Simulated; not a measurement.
# FeO3Ba, r2SCAN +U: a self-consistent calculation at fixed positions

Program: an electronic-structure code (development build), plane waves with its own PAW datasets. The cell is strained, with displaced atoms. It was generated, and needn't be a real material.

## Input

Lengths are in Å, energies in eV and positions fractional. Keys for the starting density, mixing and convergence are left out.

```yaml
crystal:
  lattice:
    - [4.017171, 0.096411, -0.03006]
    - [0.096411, 4.115317, 0.118603]
    - [-0.03006, 0.118603, 3.971544]
  atoms:
    - { symbol: Fe, position: [0.496114, 0.506071, 0.496503] }
    - { symbol: O, position: [0.486502, 0.491636, 0.998137] }
    - { symbol: O, position: [0.013025, 0.490509, 0.493034] }
    - { symbol: O, position: [0.508474, 0.000462, 0.495956] }
    - { symbol: Ba, position: [0.990092, 0.020488, 0.002205] }
kpoints:
  mp_grid: { grid: [5, 5, 5], shift: [0.5, 0.0, 0.5] }
magnetization:
  spin_polarized: true
scf:
  occupations: { method: fermi_dirac, width: 0.1 }
hamiltonian:
  pseudopotentials: { kind: paw }
  xc: r2scan
  hubbard:
    projectors: all-electron-ortho-atomic
    sites: [{ species: Fe, l: d, u_eff: 2.64 }]
basis:
  ecutwfc: 500
```

## Result

- Free energy: -12157.5889 eV per cell, -2431.5178 eV per atom (its zero depends on the PAW datasets)
- Energy extrapolated to zero smearing: -12157.5656 eV per cell
- Valence electrons: 44
- k-points at the start of the run: 63
- Spin: collinear
- Total spin moment of the cell: about 4.2 μB

Electrons near each atom are the smooth valence density's integral over a sphere (radii in Å: Fe 1.40, O 0.95, Ba 1.40). The spheres may overlap, only waves up to 11 Å⁻¹ are summed, and the values aren't ionic charges. The spin moments are the program's own, from other spheres that don't overlap.

| Atom | Electrons | Spin moment, μB |
|---|---|---|
| Fe 1 | 15.74 | 3.66 |
| O 2 | 5.66 | 0.07 |
| O 3 | 5.66 | 0.06 |
| O 4 | 5.64 | 0.04 |
| Ba 5 | 7.42 | 0.00 |

Eigenvalues of the Hubbard occupation matrices (spin up; spin down):

- Fe 1 3d: 0.91 0.93 1.00 1.00 1.00; 0.15 0.15 0.16 0.25 0.27

Long-wave Fourier components of the smooth valence density, as the integral over the cell of the density times exp(-iG·r), in electrons:

| h k l | d, Å | Re | Im |
|---|---|---|---|
| 0 1 0 | 4.106 | -12.6 | -0.81 |
| 1 0 0 | 4.013 | -12.5 | -0.58 |
| 0 0 1 | 3.966 | -12.5 | -0.65 |
| 1 1 0 | 2.942 | 9.74 | 0.59 |
| 0 1 1 | 2.941 | 9.74 | -0.58 |
| 1 0 -1 | 2.845 | 9.50 | 0.16 |
| 1 -1 0 | 2.804 | 9.30 | 2.21 |
| 1 0 1 | 2.797 | 9.32 | 0.27 |
| 0 1 -1 | 2.772 | 9.19 | -0.96 |
| 1 1 1 | 2.397 | 3.60 | 0.28 |
| 1 -1 -1 | 2.348 | 3.31 | -0.90 |
| 1 1 -1 | 2.330 | 3.29 | 0.16 |
| 1 -1 1 | 2.235 | 2.85 | -0.79 |
| 0 2 0 | 2.053 | 18.9 | -0.24 |

This state isn't known to be the ground state.
